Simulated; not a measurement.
# Si2Rh4Ce2, r2SCAN: a self-consistent calculation at fixed positions

Program: an electronic-structure code (development build), plane waves with its own PAW datasets. The cell is strained, with displaced atoms. It was generated, and needn't be a real material.

## Input

Lengths are in Å, energies in eV and positions fractional. Keys for the starting density, mixing and convergence are left out.

```yaml
crystal:
  lattice:
    - [4.106316, -0.033415, -0.009167]
    - [2.126457, -8.803307, 0.013797]
    - [0.009226, 0.008434, -4.184595]
  atoms:
    - { symbol: Si, position: [0.328743, 0.358765, 0.771939] }
    - { symbol: Si, position: [0.674375, 0.619541, 0.181391] }
    - { symbol: Rh, position: [0.744418, 0.505529, 0.737305] }
    - { symbol: Rh, position: [0.267285, 0.49202, 0.227806] }
    - { symbol: Ce, position: [0.04907, 0.784166, 0.772954] }
    - { symbol: Ce, position: [0.838329, 0.180187, 0.154836] }
    - { symbol: Rh, position: [0.478751, 0.093496, 0.71063] }
    - { symbol: Rh, position: [0.541406, 0.907375, 0.224099] }
kpoints:
  mp_grid: { grid: [5, 2, 4], shift: [0.0, 0.5, 0.5] }
magnetization:
  spin_polarized: false
scf:
  occupations: { method: fermi_dirac }
  lower_state_search: standard
hamiltonian:
  pseudopotentials: { kind: paw }
  xc: r2scan
basis:
  ecutwfc: 500
```

## Result

- Free energy: -40125.3225 eV per cell, -5015.6653 eV per atom (its zero depends on the PAW datasets)
- Energy extrapolated to zero smearing: -40125.1399 eV per cell
- Valence electrons: 100
- k-points at the start of the run: 20
- Spin: not polarised

Electrons near each atom are the smooth valence density's integral over a sphere (radii in Å: Si 1.40, Rh 1.40, Ce 1.40). The spheres may overlap, only waves up to 11 Å⁻¹ are summed, and the values aren't ionic charges.

| Atom | Electrons |
|---|---|
| Si 1 | 3.99 |
| Si 2 | 4.26 |
| Rh 3 | 16.68 |
| Rh 4 | 16.65 |
| Ce 5 | 9.30 |
| Ce 6 | 9.39 |
| Rh 7 | 16.50 |
| Rh 8 | 16.36 |

Long-wave Fourier components of the smooth valence density, as its integral over the cell times exp(-iG·r), in electrons:

| h k l | d, Å | Re | Im |
|---|---|---|---|
| 0 1 0 | 8.786 | -3.27 | 0.12 |
| 0 2 0 | 4.393 | 25.9 | -2.31 |
| 0 0 1 | 4.184 | 5.96 | 1.19 |
| 1 1 0 | 4.013 | -14.7 | 6.64 |
| 1 0 0 | 3.984 | -19.4 | 5.47 |
| 0 1 -1 | 3.784 | -4.98 | 1.85 |
| 0 1 1 | 3.772 | 3.71 | -0.40 |
| 1 2 0 | 3.388 | -12.5 | -0.25 |
| 1 -1 0 | 3.336 | -14.5 | -0.15 |
| 0 2 -1 | 3.036 | -16.5 | 4.34 |
| 0 2 1 | 3.024 | 12.6 | 0.13 |
| 0 3 0 | 2.929 | -30.0 | -2.44 |
| 1 1 1 | 2.901 | 10.5 | -0.84 |
| 1 0 1 | 2.893 | -8.52 | 3.40 |

This state isn't known to be the ground state.
